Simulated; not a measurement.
# Se2Sc2, r2SCAN: a self-consistent calculation at fixed positions

Program: an electronic-structure code (development build), plane waves with its own PAW datasets. The cell is disordered. It was generated, and needn't be a real material.

## Input

Lengths are in Å, energies in eV and positions fractional. Keys for the starting density, mixing and convergence are left out.

```yaml
crystal:
  lattice:
    - [3.650162, -0.639132, -0.550794]
    - [-0.02595, 4.825822, -0.069785]
    - [1.075076, -0.455658, 4.781635]
  atoms:
    - { symbol: Se, position: [0.096589, 0.800087, 0.631978] }
    - { symbol: Se, position: [0.793683, 0.848613, 0.212334] }
    - { symbol: Sc, position: [0.492432, 0.330304, 0.407864] }
    - { symbol: Sc, position: [0.01704, 0.321379, 0.920599] }
kpoints:
  mp_grid: { grid: [5, 4, 4], shift: [0.5, 0.5, 0.0] }
magnetization:
  spin_polarized: false
scf:
  occupations: { method: fermi_dirac, width: 0.0576 }
  lower_state_search: "off"
hamiltonian:
  pseudopotentials: { kind: paw }
  xc: r2scan
basis:
  ecutwfc: 500
```

## Result

- Free energy: -15239.5563 eV per cell, -3809.8891 eV per atom (its zero depends on the PAW datasets)
- Energy extrapolated to zero smearing: -15239.5345 eV per cell
- Valence electrons: 54
- k-points at the start of the run: 40
- Spin: not polarised

Electrons near each atom are the smooth valence density's integral over a sphere (radii in Å: Se 1.40, Sc 1.40). The spheres may overlap, only waves up to 11 Å⁻¹ are summed, and the values aren't ionic charges.

| Atom | Electrons |
|---|---|
| Se 1 | 15.13 |
| Se 2 | 15.14 |
| Sc 3 | 9.51 |
| Sc 4 | 9.51 |

Long-wave Fourier components of the smooth valence density, as the integral over the cell of the density times exp(-iG·r), in electrons:

| h k l | d, Å | Re | Im |
|---|---|---|---|
| 0 0 1 | 4.882 | -5.59 | -3.76 |
| 0 1 0 | 4.732 | 4.25 | 8.75 |
| 1 0 0 | 3.681 | 13.2 | 3.67 |
| 0 1 -1 | 3.571 | -1.36 | -2.22 |
| 0 1 1 | 3.248 | 0.04 | -9.06 |
| 1 -1 0 | 3.172 | 8.58 | -6.39 |
| 1 0 1 | 3.041 | 20.5 | 16.6 |
| 1 0 -1 | 2.847 | -9.33 | -3.60 |
| 1 -1 1 | 2.822 | 5.41 | 2.28 |
| 1 1 0 | 2.696 | 1.24 | 14.2 |
| 1 -1 -1 | 2.522 | -4.95 | 28.3 |
| 0 0 2 | 2.441 | -4.39 | -4.59 |
| 0 2 0 | 2.366 | -16.2 | 22.2 |
| 1 1 -1 | 2.364 | -17.7 | -17.9 |

This state isn't known to be the ground state.
